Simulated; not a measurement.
# B3NaBa4N6, a composed functional: a self-consistent calculation at fixed positions

Program: an electronic-structure code (development build), plane waves with its own PAW datasets. The cell is strained, with displaced atoms. It was generated, and needn't be a real material.

## Input

Lengths are in Å, energies in eV and positions fractional. Keys for the starting density, mixing and convergence are left out.

```yaml
crystal:
  lattice:
    - [-4.073931, 3.908304, 4.143951]
    - [3.890902, -3.908679, 3.961296]
    - [4.105177, 3.939925, -4.144325]
  atoms:
    - { symbol: B, position: [0.997831, 0.501851, 0.499709] }
    - { symbol: B, position: [0.499172, 0.998352, 0.502647] }
    - { symbol: B, position: [0.505544, 0.496833, 0.001398] }
    - { symbol: Na, position: [0.999257, 0.993778, 0.994993] }
    - { symbol: Ba, position: [0.502608, 0.501624, 0.500868] }
    - { symbol: Ba, position: [0.495169, 0.994721, 0.998424] }
    - { symbol: Ba, position: [0.002143, 0.998585, 0.500377] }
    - { symbol: Ba, position: [0.002769, 0.504664, 0.002961] }
    - { symbol: "N", position: [0.997026, 0.328892, 0.334834] }
    - { symbol: "N", position: [0.336433, 0.0034, 0.333934] }
    - { symbol: "N", position: [0.004963, 0.67072, 0.667569] }
    - { symbol: "N", position: [0.663814, 0.994793, 0.66423] }
    - { symbol: "N", position: [0.334755, 0.334847, 0.000573] }
    - { symbol: "N", position: [0.669848, 0.661405, 0.997366] }
kpoints:
  mp_grid: { grid: [3, 3, 3], shift: [0.5, 0.5, 0.0] }
magnetization:
  spin_polarized: false
scf:
  occupations: { method: fermi_dirac }
  lower_state_search: "off"
hamiltonian:
  pseudopotentials: { kind: paw }
  xc:
    exchange: { pbe: { weight: 1.0, kappa: 0.877, mu: 0.1859 } }
    correlation: pbe
basis:
  ecutwfc: 420
```

## Result

- Free energy: -27921.6238 eV per cell, -1994.4017 eV per atom (its zero depends on the PAW datasets)
- Energy extrapolated to zero smearing: -27921.6238 eV per cell
- Valence electrons: 88
- k-points at the start of the run: 14
- Spin: not polarised

Electrons near each atom are the smooth valence density's integral over a sphere (radii in Å: B 1.15, Na 1.40, Ba 1.40, N 1.02). The spheres may overlap, only waves up to 11 Å⁻¹ are summed, and the values aren't ionic charges.

| Atom | Electrons |
|---|---|
| B 1 | 4.48 |
| B 2 | 4.67 |
| B 3 | 4.35 |
| Na 4 | 8.30 |
| Ba 5 | 7.39 |
| Ba 6 | 7.38 |
| Ba 7 | 7.38 |
| Ba 8 | 7.39 |
| N 9 | 5.03 |
| N 10 | 5.07 |
| N 11 | 5.08 |
| N 12 | 5.10 |
| N 13 | 5.03 |
| N 14 | 5.04 |

Long-wave Fourier components of the smooth valence density, as the integral over the cell of the density times exp(-iG·r), in electrons:

| h k l | d, Å | Re | Im |
|---|---|---|---|
| 1 0 -1 | 5.822 | 5.69 | -0.23 |
| 1 0 0 | 5.636 | 5.64 | -0.17 |
| 0 1 -1 | 5.636 | 5.81 | 0.09 |
| 0 0 1 | 5.621 | 5.64 | 0.32 |
| 1 -1 0 | 5.577 | 5.82 | -0.89 |
| 0 1 0 | 5.563 | 5.80 | 0.87 |
| 1 1 -1 | 4.050 | 4.58 | 0.18 |
| 1 -1 -1 | 3.995 | 4.61 | -0.88 |
| 1 -1 1 | 3.924 | 4.75 | -0.23 |
| 1 1 -2 | 3.336 | -6.47 | -0.37 |
| 2 0 -1 | 3.328 | -6.92 | 0.23 |
| 1 0 -2 | 3.318 | -5.84 | -0.27 |
| 2 -1 -1 | 3.300 | -5.70 | 0.05 |
| 0 1 -2 | 3.262 | -6.31 | -0.11 |

This state isn't known to be the ground state.
